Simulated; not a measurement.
# As2Pt4O8, a composed functional: a self-consistent calculation at fixed positions

Program: an electronic-structure code (development build), plane waves with its own PAW datasets. The cell is a known structure type with other elements put in, at an estimated volume. It was generated, and needn't be a real material.

## Input

Lengths are in Å, energies in eV and positions fractional. Keys for the starting density, mixing and convergence are left out.

```yaml
crystal:
  lattice:
    - [5.957394, 0.0, 0.0]
    - [-2.762321, 5.859336, 0.0]
    - [-1.74249, -1.5683, 4.871444]
  atoms:
    - { symbol: As, position: [0.75, 0.8609, 0.143] }
    - { symbol: As, position: [0.25, 0.1391, 0.857] }
    - { symbol: Pt, position: [0.0, 0.5, 0.5] }
    - { symbol: Pt, position: [0.5, 0.0, 0.5] }
    - { symbol: Pt, position: [0.0, 0.5, 0.0] }
    - { symbol: Pt, position: [0.5, 0.5, 0.5] }
    - { symbol: O, position: [0.598, 0.282, 0.35] }
    - { symbol: O, position: [0.402, 0.718, 0.65] }
    - { symbol: O, position: [0.336, 0.5, 0.12] }
    - { symbol: O, position: [0.664, 0.5, 0.88] }
    - { symbol: O, position: [0.163, 0.85, 0.176] }
    - { symbol: O, position: [0.837, 0.15, 0.824] }
    - { symbol: O, position: [0.127, 0.274, 0.481] }
    - { symbol: O, position: [0.873, 0.726, 0.519] }
kpoints:
  mp_grid: { grid: [4, 3, 4], shift: [0.0, 0.5, 0.5] }
magnetization:
  spin_polarized: false
scf:
  occupations: { method: fermi_dirac }
  lower_state_search: "off"
hamiltonian:
  pseudopotentials: { kind: paw }
  xc:
    exchange: { pbe: { weight: 1.0, kappa: 0.969, mu: 0.1245 } }
    correlation: pbe
basis:
  ecutwfc: 420
```

## Result

- Free energy: -63567.4294 eV per cell, -4540.5307 eV per atom (its zero depends on the PAW datasets)
- Energy extrapolated to zero smearing: -63567.3672 eV per cell
- Valence electrons: 150
- k-points at the start of the run: 24
- Spin: not polarised

Electrons near each atom are the smooth valence density's integral over a sphere (radii in Å: As 1.40, Pt 1.40, O 0.95). The spheres may overlap, only waves up to 11 Å⁻¹ are summed, and the values aren't ionic charges.

| Atom | Electrons |
|---|---|
| As 1 | 13.40 |
| As 2 | 13.40 |
| Pt 3 | 17.68 |
| Pt 4 | 17.49 |
| Pt 5 | 17.71 |
| Pt 6 | 17.87 |
| O 7 | 5.74 |
| O 8 | 5.74 |
| O 9 | 5.70 |
| O 10 | 5.70 |
| O 11 | 5.65 |
| O 12 | 5.65 |
| O 13 | 5.64 |
| O 14 | 5.64 |

Long-wave Fourier components of the smooth valence density, as its integral over the cell times exp(-iG·r), in electrons:

| h k l | d, Å | Re | Im |
|---|---|---|---|
| 0 1 0 | 5.577 | -22.1 | 0.00 |
| 1 -1 0 | 5.165 | -6.87 | 0.00 |
| 1 0 0 | 4.894 | -1.05 | 0.00 |
| 0 0 1 | 4.871 | -17.8 | 0.00 |
| 1 0 -1 | 4.528 | 15.6 | 0.00 |
| 0 1 -1 | 4.397 | -5.09 | 0.00 |
| 1 -1 -1 | 3.861 | 6.62 | 0.00 |
| 1 -1 1 | 3.294 | 11.0 | 0.00 |
| 1 1 -1 | 3.248 | -18.1 | 0.00 |
| 0 1 1 | 3.213 | 17.0 | 0.00 |
| 1 -2 0 | 3.202 | 7.67 | 0.00 |
| 1 1 0 | 3.011 | -24.4 | 0.00 |
| 1 0 1 | 2.899 | 24.6 | 0.00 |
| 2 -1 -1 | 2.877 | -29.8 | 0.00 |

This state isn't known to be the ground state.
